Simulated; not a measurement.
# Os2V6, PBE: a self-consistent calculation at fixed positions

Program: an electronic-structure code (development build), plane waves with its own PAW datasets. The cell is a known structure type with other elements put in, at an estimated volume. It was generated, and needn't be a real material.

## Input

Lengths are in Å, energies in eV and positions fractional. Keys for the starting density, mixing and convergence are left out.

```yaml
crystal:
  lattice:
    - [4.85557, 0.0, 0.0]
    - [0.0, 4.85557, 0.0]
    - [0.0, 0.0, 4.85557]
  atoms:
    - { symbol: Os, position: [0.0, 0.0, 0.0] }
    - { symbol: Os, position: [0.5, 0.5, 0.5] }
    - { symbol: V, position: [0.25, 0.0, 0.5] }
    - { symbol: V, position: [0.5, 0.75, 0.0] }
    - { symbol: V, position: [0.75, 0.0, 0.5] }
    - { symbol: V, position: [0.5, 0.25, 0.0] }
    - { symbol: V, position: [0.0, 0.5, 0.75] }
    - { symbol: V, position: [0.0, 0.5, 0.25] }
kpoints:
  mp_grid: { grid: [4, 4, 4], shift: [0.0, 0.0, 0.0] }
magnetization:
  spin_polarized: false
scf:
  occupations: { method: gaussian, width: 0.1457 }
  lower_state_search: "off"
hamiltonian:
  pseudopotentials: { kind: paw }
  xc: pbe
basis:
  ecutwfc: 420
```

## Result

- Free energy: -40246.1620 eV per cell, -5030.7703 eV per atom (its zero depends on the PAW datasets)
- Energy extrapolated to zero smearing: -40246.1295 eV per cell
- Valence electrons: 110
- k-points at the start of the run: 10
- Spin: not polarised

Electrons near each atom are the smooth valence density's integral over a sphere (radii in Å: Os 1.40, V 1.40). The spheres may overlap, only waves up to 11 Å⁻¹ are summed, and the values aren't ionic charges.

| Atom | Electrons |
|---|---|
| Os 1 | 14.96 |
| Os 2 | 14.96 |
| V 3 | 12.44 |
| V 4 | 12.44 |
| V 5 | 12.44 |
| V 6 | 12.44 |
| V 7 | 12.44 |
| V 8 | 12.44 |

Long-wave Fourier components of the smooth valence density, as its integral over the cell times exp(-iG·r), in electrons:

| h k l | d, Å | Re | Im |
|---|---|---|---|
| 0 1 1 | 3.433 | 2.28 | 0.00 |
| 0 1 -1 | 3.433 | 2.28 | 0.00 |
| 1 0 1 | 3.433 | 2.28 | 0.00 |
| 1 0 -1 | 3.433 | 2.28 | 0.00 |
| 1 1 0 | 3.433 | 2.28 | 0.00 |
| 1 -1 0 | 3.433 | 2.28 | 0.00 |
| 0 0 2 | 2.428 | 28.0 | 0.00 |
| 0 2 0 | 2.428 | 28.0 | 0.00 |
| 2 0 0 | 2.428 | 28.0 | 0.00 |
| 0 1 2 | 2.171 | 24.8 | 0.00 |
| 0 1 -2 | 2.171 | 24.8 | 0.00 |
| 0 2 1 | 2.171 | -24.8 | 0.00 |
| 0 2 -1 | 2.171 | -24.8 | 0.00 |
| 1 0 2 | 2.171 | -24.8 | 0.00 |

This state isn't known to be the ground state.
